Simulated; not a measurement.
# AuLi3, PBE with spin-orbit coupling: a self-consistent calculation at fixed positions

Program: an electronic-structure code (development build), plane waves with its own PAW datasets. The cell is a known structure type with other elements put in, at an estimated volume. It was generated, and needn't be a real material.

## Input

Lengths are in Å, energies in eV and positions fractional. Keys for the starting density, mixing and convergence are left out.

```yaml
crystal:
  lattice:
    - [1.97903, 3.427778, 0.0]
    - [-1.97903, 3.427778, 0.0]
    - [0.0, 0.0, 4.161421]
  atoms:
    - { symbol: Au, position: [0.0, 0.0, 0.0] }
    - { symbol: Li, position: [0.0, 0.0, 0.5] }
    - { symbol: Li, position: [0.33333, 0.33334, 0.0] }
    - { symbol: Li, position: [0.66667, 0.66666, 0.0] }
kpoints:
  mp_grid: { grid: [5, 5, 4], shift: [0.0, 0.0, 0.0] }
magnetization:
  noncollinear: true
  spin_orbit: true
scf:
  occupations: { method: fermi_dirac }
hamiltonian:
  pseudopotentials: { kind: paw_fr }
  xc: pbe
basis:
  ecutwfc: 420
```

## Result

- Free energy: -13799.5686 eV per cell, -3449.8922 eV per atom (its zero depends on the PAW datasets)
- Energy extrapolated to zero smearing: -13799.5567 eV per cell
- Valence electrons: 28
- k-points at the start of the run: 15
- Spin: spinor wavefunctions, with every site's spin moment under 0.01 μB

Electrons near each atom are the smooth valence density's integral over a sphere (radii in Å: Au 1.40, Li 1.40). The spheres may overlap, only waves up to 11 Å⁻¹ are summed, and the values aren't ionic charges.

| Atom | Electrons |
|---|---|
| Au 1 | 18.24 |
| Li 2 | 3.98 |
| Li 3 | 3.68 |
| Li 4 | 3.68 |

Long-wave Fourier components of the smooth valence density, as its integral over the cell times exp(-iG·r), in electrons:

| h k l | d, Å | Re | Im |
|---|---|---|---|
| 0 0 1 | 4.161 | 16.9 | 0.00 |
| 0 1 0 | 3.428 | 13.0 | 0.00 |
| 1 0 0 | 3.428 | 13.0 | 0.00 |
| 1 1 0 | 3.428 | 13.0 | 0.00 |
| 0 1 1 | 2.646 | 6.88 | 0.00 |
| 0 1 -1 | 2.646 | 6.88 | 0.00 |
| 1 0 1 | 2.646 | 6.88 | 0.00 |
| 1 0 -1 | 2.646 | 6.88 | 0.00 |
| 1 1 1 | 2.646 | 6.88 | 0.00 |
| 1 1 -1 | 2.646 | 6.88 | 0.00 |
| 0 0 2 | 2.081 | 12.0 | 0.00 |
| 1 -1 0 | 1.979 | 11.3 | 0.00 |
| 1 2 0 | 1.979 | 11.3 | 0.00 |
| 2 1 0 | 1.979 | 11.3 | 0.00 |

This state isn't known to be the ground state.
